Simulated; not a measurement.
# CrLi2O2, r2SCAN0: a self-consistent calculation at fixed positions

Program: an electronic-structure code (development build), plane waves with its own PAW datasets. The cell is a known structure type with other elements put in, at an estimated volume. It was generated, and needn't be a real material.

## Input

Lengths are in Å, energies in eV and positions fractional. Keys for the starting density, mixing and convergence are left out.

```yaml
crystal:
  lattice:
    - [0.0, 2.815781, 0.0]
    - [3.79254, 0.0, 0.0]
    - [1.89627, 1.407891, -4.572731]
  atoms:
    - { symbol: Cr, position: [0.0, 0.5, 0.0], spin: 3.0 }
    - { symbol: Li, position: [0.293, 0.793, 0.414] }
    - { symbol: Li, position: [0.707, 0.207, 0.586] }
    - { symbol: O, position: [0.356, 0.356, 0.288] }
    - { symbol: O, position: [0.644, 0.644, 0.712] }
kpoints:
  mp_grid: { grid: [7, 5, 4], shift: [0, 0, 0] }
magnetization:
  spin_polarized: true
scf:
  occupations: { method: fermi_dirac }
hamiltonian:
  pseudopotentials: { kind: paw }
  xc: r2scan0
basis:
  ecutwfc: 500
```

## Result

- Free energy: -4932.7833 eV per cell, -986.5567 eV per atom (its zero depends on the PAW datasets)
- Energy extrapolated to zero smearing: -4932.7833 eV per cell
- Valence electrons: 32
- k-points at the start of the run: 71
- Spin: collinear
- Total spin moment of the cell: about 4.0 μB

Electrons near each atom are the smooth valence density's integral over a sphere (radii in Å: Cr 1.40, Li 1.40, O 0.95). The spheres may overlap, only waves up to 11 Å⁻¹ are summed, and the values aren't ionic charges. The spin moments are the program's own, from other spheres that don't overlap.

| Atom | Electrons | Spin moment, μB |
|---|---|---|
| Cr 1 | 14.12 | 2.85 |
| Li 2 | 3.80 | 0.00 |
| Li 3 | 3.80 | 0.00 |
| O 4 | 5.86 | 0.06 |
| O 5 | 5.86 | 0.06 |

Long-wave Fourier components of the smooth valence density, as its integral over the cell times exp(-iG·r), in electrons:

| h k l | d, Å | Re | Im |
|---|---|---|---|
| 0 0 1 | 4.573 | 4.84 | 0.00 |
| 0 1 0 | 3.503 | -15.4 | 0.00 |
| 0 1 1 | 3.503 | -15.4 | 0.00 |
| 1 0 0 | 2.691 | 2.51 | 0.00 |
| 1 0 1 | 2.691 | 2.51 | 0.00 |
| 0 1 2 | 2.376 | -3.40 | 0.00 |
| 0 1 -1 | 2.376 | -3.40 | 0.00 |
| 0 0 2 | 2.286 | 2.83 | 0.00 |
| 1 1 1 | 2.261 | -3.67 | 0.00 |
| 1 -1 0 | 2.261 | -3.67 | 0.00 |
| 1 0 2 | 2.068 | 15.1 | 0.00 |
| 1 0 -1 | 2.068 | 15.1 | 0.00 |
| 1 1 0 | 2.027 | -5.70 | 0.00 |
| 1 1 2 | 2.027 | -5.70 | 0.00 |

This state isn't known to be the ground state. A hybrid can settle in a wrong state on a partly filled d or f shell, so these values are doubtful.
